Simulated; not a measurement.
# Ba2Y2Ag2Te5S, PBE: a self-consistent calculation at fixed positions

Program: an electronic-structure code (development build), plane waves with its own PAW datasets. The cell is a crystal's, with a point defect. It was generated, and needn't be a real material.

## Input

Lengths are in Å, energies in eV and positions fractional. Keys for the starting density, mixing and convergence are left out.

```yaml
crystal:
  lattice:
    - [4.425024, 0.025637, -0.044091]
    - [2.169979, -7.143094, -0.00178]
    - [0.111633, 0.030927, -10.844819]
  atoms:
    - { symbol: Ba, position: [0.75134, 0.495181, 0.73706] }
    - { symbol: Ba, position: [0.303231, 0.50126, 0.270309] }
    - { symbol: "Y", position: [0.066518, 0.9818, 0.000974] }
    - { symbol: "Y", position: [0.952168, 0.026631, 0.504838] }
    - { symbol: Ag, position: [0.391958, 0.048518, 0.748003] }
    - { symbol: Ag, position: [0.532502, 0.930052, 0.215778] }
    - { symbol: Te, position: [0.389232, 0.277783, 0.959247] }
    - { symbol: Te, position: [0.682922, 0.672676, 0.46203] }
    - { symbol: Te, position: [0.633937, 0.687046, 0.002968] }
    - { symbol: Te, position: [0.360908, 0.298733, 0.571216] }
    - { symbol: Te, position: [0.036333, 0.885956, 0.764977] }
    - { symbol: S, position: [0.939385, 0.170273, 0.253677] }
kpoints:
  mp_grid: { grid: [4, 3, 2], shift: [0.0, 0.0, 0.0] }
magnetization:
  spin_polarized: false
scf:
  occupations: { method: fermi_dirac }
  lower_state_search: "off"
hamiltonian:
  pseudopotentials: { kind: paw }
  xc: pbe
basis:
  ecutwfc: 420
```

## Result

- Free energy: -70591.0678 eV per cell, -5882.5890 eV per atom (its zero depends on the PAW datasets)
- Energy extrapolated to zero smearing: -70591.0533 eV per cell
- Valence electrons: 166
- k-points at the start of the run: 14
- Spin: not polarised

Electrons near each atom are the smooth valence density's integral over a sphere (radii in Å: Ba 1.40, Y 1.40, Ag 1.40, Te 1.40, S 1.32). The spheres may overlap, only waves up to 11 Å⁻¹ are summed, and the values aren't ionic charges.

| Atom | Electrons |
|---|---|
| Ba 1 | 7.44 |
| Ba 2 | 7.37 |
| Y 3 | 8.98 |
| Y 4 | 8.77 |
| Ag 5 | 18.50 |
| Ag 6 | 17.93 |
| Te 7 | 14.21 |
| Te 8 | 14.21 |
| Te 9 | 14.23 |
| Te 10 | 14.35 |
| Te 11 | 14.61 |
| S 12 | 5.24 |

Long-wave Fourier components of the smooth valence density, as its integral over the cell times exp(-iG·r), in electrons:

| h k l | d, Å | Re | Im |
|---|---|---|---|
| 0 0 1 | 10.843 | 4.61 | 16.8 |
| 0 1 0 | 7.155 | 29.3 | 4.46 |
| 0 1 -1 | 5.987 | -3.30 | -4.00 |
| 0 1 1 | 5.957 | 19.3 | 13.0 |
| 0 0 2 | 5.421 | -0.81 | -2.79 |
| 0 1 -2 | 4.333 | -20.3 | 3.33 |
| 0 1 2 | 4.310 | -33.2 | -8.69 |
| 1 0 0 | 4.241 | -29.7 | -5.17 |
| 1 1 0 | 4.213 | -24.5 | -7.43 |
| 1 0 1 | 3.978 | 7.70 | 3.05 |
| 1 1 1 | 3.950 | -5.61 | -0.17 |
| 1 0 -1 | 3.922 | -21.7 | -13.0 |
| 1 1 -1 | 3.904 | 4.66 | -7.66 |
| 0 0 3 | 3.614 | 0.29 | 0.95 |

This state isn't known to be the ground state.
